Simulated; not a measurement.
# Au2Cd2, a composed functional: a self-consistent calculation at fixed positions

Program: an electronic-structure code (development build), plane waves with its own PAW datasets. The cell is a known structure type with other elements put in, then strained and with its atoms displaced. It was generated, and needn't be a real material.

## Input

Lengths are in Å, energies in eV and positions fractional. Keys for the starting density, mixing and convergence are left out.

```yaml
crystal:
  lattice:
    - [8.0e-06, 3.266039, 3.266013]
    - [3.266088, 2.0e-06, 3.266019]
    - [3.266082, 3.26604, 7.0e-06]
  atoms:
    - { symbol: Au, position: [0.048297, 0.035887, 0.99509] }
    - { symbol: Cd, position: [0.356475, 0.234778, 0.197762] }
    - { symbol: Cd, position: [0.77814, 0.740552, 0.744067] }
    - { symbol: Au, position: [0.584887, 0.454204, 0.470858] }
kpoints:
  mp_grid: { grid: [5, 5, 5], shift: [0.0, 0.0, 0.0] }
magnetization:
  spin_polarized: false
scf:
  occupations: { method: fermi_dirac, width: 0.0144 }
  lower_state_search: "off"
hamiltonian:
  pseudopotentials: { kind: paw }
  xc: { exchange: { pbe: 0.78, b88: 0.22 }, correlation: lyp }
basis:
  ecutwfc: 420
```

## Result

- Free energy: -42797.7945 eV per cell, -10699.4486 eV per atom (its zero depends on the PAW datasets)
- Energy extrapolated to zero smearing: -42797.7940 eV per cell
- Valence electrons: 78
- k-points at the start of the run: 63
- Spin: not polarised

Electrons near each atom are the smooth valence density's integral over a sphere (radii in Å: Au 1.40, Cd 1.40). The spheres may overlap, only waves up to 11 Å⁻¹ are summed, and the values aren't ionic charges.

| Atom | Electrons |
|---|---|
| Au 1 | 18.01 |
| Cd 2 | 18.98 |
| Cd 3 | 18.97 |
| Au 4 | 17.99 |

Long-wave Fourier components of the smooth valence density, as its integral over the cell times exp(-iG·r), in electrons:

| h k l | d, Å | Re | Im |
|---|---|---|---|
| 1 1 1 | 3.771 | 0.83 | -6.17 |
| 0 1 0 | 3.771 | 0.77 | -7.00 |
| 0 0 1 | 3.771 | 4.59 | -1.29 |
| 1 0 0 | 3.771 | -5.52 | 5.97 |
| 0 1 1 | 3.266 | -3.51 | -3.95 |
| 1 0 1 | 3.266 | -3.51 | -0.99 |
| 1 1 0 | 3.266 | -2.96 | -0.05 |
| 1 1 2 | 2.309 | 38.1 | -2.46 |
| 1 -1 0 | 2.309 | 33.1 | -17.1 |
| 1 2 1 | 2.309 | 36.6 | -5.68 |
| 1 0 -1 | 2.309 | 31.4 | -20.0 |
| 2 1 1 | 2.309 | 30.4 | -22.5 |
| 0 1 -1 | 2.309 | 38.6 | -3.57 |
| 1 2 2 | 1.970 | 0.44 | -7.00 |

This state isn't known to be the ground state.
